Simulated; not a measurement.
# CsSmS2, PBE: a self-consistent calculation at fixed positions

Program: an electronic-structure code (development build), plane waves with its own PAW datasets. The cell is a known structure type with other elements put in, then strained and with its atoms displaced. It was generated, and needn't be a real material.

## Input

Lengths are in Å, energies in eV and positions fractional. Keys for the starting density, mixing and convergence are left out.

```yaml
crystal:
  lattice:
    - [2.118903, 3.629328, 0.003724]
    - [-2.10929, 3.623778, -0.021317]
    - [0.041168, -2.435701, 7.356597]
  atoms:
    - { symbol: Cs, position: [0.030817, 0.941175, 0.012718] }
    - { symbol: Sm, position: [0.472143, 0.524488, 0.498713] }
    - { symbol: S, position: [0.2193, 0.238968, 0.683695] }
    - { symbol: S, position: [0.759262, 0.769885, 0.310286] }
kpoints:
  mp_grid: { grid: [5, 5, 3], shift: [0.0, 0.5, 0.5] }
magnetization:
  spin_polarized: false
scf:
  occupations: { method: fermi_dirac }
  lower_state_search: "off"
hamiltonian:
  pseudopotentials: { kind: paw }
  xc: pbe
basis:
  ecutwfc: 420
```

## Result

- Free energy: -15721.6874 eV per cell, -3930.4218 eV per atom (its zero depends on the PAW datasets)
- Energy extrapolated to zero smearing: -15721.2953 eV per cell
- Valence electrons: 37
- k-points at the start of the run: 38
- Spin: not polarised

Electrons near each atom are the smooth valence density's integral over a sphere (radii in Å: Cs 1.40, Sm 1.40, S 1.32). The spheres may overlap, only waves up to 11 Å⁻¹ are summed, and the values aren't ionic charges.

| Atom | Electrons |
|---|---|
| Cs 1 | 6.74 |
| Sm 2 | 13.68 |
| S 3 | 5.38 |
| S 4 | 5.40 |

Long-wave Fourier components of the smooth valence density, as its integral over the cell times exp(-iG·r), in electrons:

| h k l | d, Å | Re | Im |
|---|---|---|---|
| 0 0 1 | 7.350 | -11.0 | -0.77 |
| 0 0 2 | 3.675 | 9.37 | -0.69 |
| 1 0 0 | 3.612 | -4.98 | -2.49 |
| 0 1 0 | 3.592 | -5.40 | 3.01 |
| 1 1 -1 | 3.581 | -4.83 | 0.92 |
| 0 1 -1 | 3.477 | 6.76 | 0.40 |
| 1 0 -1 | 3.463 | 7.04 | 0.89 |
| 1 1 0 | 3.440 | 7.03 | 0.62 |
| 1 0 1 | 3.058 | 16.5 | 1.19 |
| 1 1 -2 | 3.037 | 16.3 | 1.06 |
| 0 1 1 | 3.025 | 16.4 | -0.43 |
| 0 1 -2 | 2.829 | -2.71 | 2.51 |
| 1 0 -2 | 2.804 | -2.50 | -1.31 |
| 1 1 1 | 2.794 | -2.82 | 0.18 |

This state isn't known to be the ground state.
